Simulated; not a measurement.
# PdS, PBE: a self-consistent calculation at fixed positions

Program: an electronic-structure code (development build), plane waves with its own PAW datasets. The cell is a known structure type with other elements put in, then strained and with its atoms displaced. It was generated, and needn't be a real material.

## Input

Lengths are in Å, energies in eV and positions fractional. Keys for the starting density, mixing and convergence are left out.

```yaml
crystal:
  lattice:
    - [-0.005763, 2.591721, 2.573339]
    - [2.574465, -0.005785, 2.573361]
    - [2.565514, 2.582792, 0.003166]
  atoms:
    - { symbol: Pd, position: [0.496061, 0.478852, 0.526134] }
    - { symbol: S, position: [0.003563, 0.995862, 0.998198] }
kpoints:
  mp_grid: { grid: [6, 6, 6], shift: [0.5, 0.0, 0.0] }
magnetization:
  spin_polarized: false
scf:
  occupations: { method: fermi_dirac }
  lower_state_search: "off"
hamiltonian:
  pseudopotentials: { kind: paw }
  xc: pbe
basis:
  ecutwfc: 420
```

## Result

- Free energy: -7875.2038 eV per cell, -3937.6019 eV per atom (its zero depends on the PAW datasets)
- Energy extrapolated to zero smearing: -7875.1853 eV per cell
- Valence electrons: 24
- k-points at the start of the run: 108
- Spin: not polarised

Electrons near each atom are the smooth valence density's integral over a sphere (radii in Å: Pd 1.40, S 1.32). The spheres may overlap, only waves up to 11 Å⁻¹ are summed, and the values aren't ionic charges.

| Atom | Electrons |
|---|---|
| Pd 1 | 17.18 |
| S 2 | 5.28 |

Long-wave Fourier components of the smooth valence density, as the integral over the cell of the density times exp(-iG·r), in electrons:

| h k l | d, Å | Re | Im |
|---|---|---|---|
| 0 1 0 | 2.983 | -8.92 | -1.47 |
| 1 0 0 | 2.983 | -9.02 | -0.34 |
| 1 1 1 | 2.974 | -9.01 | 0.12 |
| 0 0 1 | 2.969 | -8.85 | 1.92 |
| 1 0 1 | 2.590 | 12.0 | -1.45 |
| 0 1 1 | 2.573 | 12.0 | -0.25 |
| 1 1 0 | 2.572 | 11.8 | 1.61 |
| 1 -1 0 | 1.831 | 6.87 | -0.72 |
| 2 1 1 | 1.826 | 6.87 | 0.11 |
| 0 1 -1 | 1.824 | 6.58 | 1.88 |
| 1 1 2 | 1.820 | 6.74 | -1.07 |
| 1 2 1 | 1.820 | 6.78 | 0.82 |
| 1 0 -1 | 1.818 | 6.69 | 1.18 |
| 2 0 1 | 1.563 | -4.58 | 0.51 |

This state isn't known to be the ground state.
